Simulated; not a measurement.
# Al4C3, PBE: a self-consistent calculation at fixed positions

Program: an electronic-structure code (development build), plane waves with its own PAW datasets. The cell is strained, with displaced atoms. It was generated, and needn't be a real material.

## Input

Lengths are in Å, energies in eV and positions fractional. Keys for the starting density, mixing and convergence are left out.

```yaml
crystal:
  lattice:
    - [0.04654, -1.689078, 2.916329]
    - [0.638445, -1.568515, -2.910775]
    - [8.520776, -0.088971, 0.08568]
  atoms:
    - { symbol: Al, position: [0.333486, 0.627475, 0.116707] }
    - { symbol: C, position: [0.215285, 0.458675, 0.34005] }
    - { symbol: Al, position: [0.825952, 0.737803, 0.38045] }
    - { symbol: Al, position: [0.721517, 0.41445, 0.879229] }
    - { symbol: C, position: [0.805163, 0.586435, 0.643041] }
    - { symbol: C, position: [0.998013, 0.04133, 0.991607] }
    - { symbol: Al, position: [0.10902, 0.266625, 0.605502] }
kpoints:
  mp_grid: { grid: [6, 6, 2], shift: [0.5, 0.0, 0.0] }
magnetization:
  spin_polarized: false
scf:
  occupations: { method: fermi_dirac, width: 0.0113 }
  lower_state_search: "off"
hamiltonian:
  pseudopotentials: { kind: paw }
  xc: pbe
basis:
  ecutwfc: 420
```

## Result

- Free energy: -2902.9897 eV per cell, -414.7128 eV per atom (its zero depends on the PAW datasets)
- Energy extrapolated to zero smearing: -2902.9897 eV per cell
- Valence electrons: 24
- k-points at the start of the run: 36
- Spin: not polarised

Electrons near each atom are the smooth valence density's integral over a sphere (radii in Å: Al 1.40, C 1.06). The spheres may overlap, only waves up to 11 Å⁻¹ are summed, and the values aren't ionic charges.

| Atom | Electrons |
|---|---|
| Al 1 | 2.77 |
| C 2 | 4.17 |
| Al 3 | 3.06 |
| Al 4 | 2.67 |
| C 5 | 4.12 |
| C 6 | 3.88 |
| Al 7 | 3.06 |

Long-wave Fourier components of the smooth valence density, as its integral over the cell times exp(-iG·r), in electrons:

| h k l | d, Å | Re | Im |
|---|---|---|---|
| 0 0 1 | 8.284 | -0.84 | -0.15 |
| 0 0 2 | 4.142 | 1.52 | 0.13 |
| 1 -1 0 | 2.916 | 3.32 | 0.89 |
| 0 1 1 | 2.876 | 3.90 | -0.57 |
| 1 0 0 | 2.865 | 3.97 | 0.08 |
| 1 0 1 | 2.838 | -2.89 | 0.39 |
| 1 -1 -1 | 2.835 | -2.70 | 0.49 |
| 0 1 0 | 2.813 | -2.77 | 0.11 |
| 0 0 3 | 2.761 | 6.75 | 1.15 |
| 1 -1 1 | 2.674 | 5.09 | 0.99 |
| 0 1 2 | 2.629 | 4.83 | -0.52 |
| 1 0 -1 | 2.593 | 4.47 | -0.47 |
| 1 0 2 | 2.535 | 4.80 | 0.35 |
| 1 -1 -2 | 2.497 | 5.07 | 0.20 |

This state isn't known to be the ground state.
